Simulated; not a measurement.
# CrO2Au, PBE +U: a self-consistent calculation at fixed positions

Program: an electronic-structure code (development build), plane waves with its own PAW datasets. The cell is a known structure type with other elements put in, then strained and with its atoms displaced. It was generated, and needn't be a real material.

## Input

Lengths are in Å, energies in eV and positions fractional. Keys for the starting density, mixing and convergence are left out.

```yaml
crystal:
  lattice:
    - [2.96358, -0.021483, -0.01933]
    - [-1.500395, 2.537794, 0.009521]
    - [-0.027551, -1.685042, 5.890782]
  atoms:
    - { symbol: Cr, position: [0.424862, 0.968641, 0.505152] }
    - { symbol: O, position: [0.10795, 0.189055, 0.32319] }
    - { symbol: O, position: [0.878891, 0.724529, 0.635215] }
    - { symbol: Au, position: [0.022667, 0.012901, 0.993912] }
kpoints:
  mp_grid: { grid: [7, 7, 3], shift: [0.5, 0.0, 0.5] }
magnetization:
  spin_polarized: true
scf:
  occupations: { method: cold, width: 0.2389 }
hamiltonian:
  pseudopotentials: { kind: paw }
  xc: pbe
  hubbard:
    projectors: all-electron-ortho-atomic
    sites: [{ species: Cr, l: d, u_eff: 2.17 }]
basis:
  ecutwfc: 420
```

## Result

- Free energy: -17659.3548 eV per cell, -4414.8387 eV per atom (its zero depends on the PAW datasets)
- Energy extrapolated to zero smearing: -17659.3548 eV per cell
- Valence electrons: 45
- k-points at the start of the run: 74
- Spin: collinear
- Total spin moment of the cell: about 3.0 μB

Electrons near each atom are the smooth valence density's integral over a sphere (radii in Å: Cr 1.40, O 0.95, Au 1.40). The spheres may overlap, only waves up to 11 Å⁻¹ are summed, and the values aren't ionic charges. The spin moments are the program's own, from other spheres that don't overlap.

| Atom | Electrons | Spin moment, μB |
|---|---|---|
| Cr 1 | 15.00 | 2.09 |
| O 2 | 5.83 | 0.01 |
| O 3 | 5.93 | 0.01 |
| Au 4 | 18.06 | 0.02 |

Eigenvalues of the Hubbard occupation matrices (spin up; spin down):

- Cr 1 3d: 0.35 0.35 0.97 0.97 0.98; 0.09 0.12 0.12 0.24 0.27

Long-wave Fourier components of the smooth valence density, as its integral over the cell times exp(-iG·r), in electrons:

| h k l | d, Å | Re | Im |
|---|---|---|---|
| 0 0 1 | 5.890 | -1.87 | 0.20 |
| 0 0 2 | 2.945 | 17.6 | -0.52 |
| 1 -1 0 | 2.550 | 7.52 | -4.23 |
| 1 0 0 | 2.510 | 8.11 | -4.86 |
| 0 1 -1 | 2.502 | 7.46 | -2.19 |
| 1 -1 1 | 2.462 | 18.4 | 1.62 |
| 1 0 -1 | 2.449 | 17.3 | 2.08 |
| 0 1 0 | 2.429 | 17.9 | 1.06 |
| 1 -1 -1 | 2.234 | 9.07 | 3.83 |
| 0 1 -2 | 2.194 | 8.56 | 0.55 |
| 1 0 1 | 2.191 | 8.22 | 1.18 |
| 1 0 -2 | 2.074 | -4.17 | -3.91 |
| 1 -1 2 | 2.069 | -5.01 | -1.49 |
| 0 1 1 | 2.055 | -4.50 | -3.63 |

This state isn't known to be the ground state.
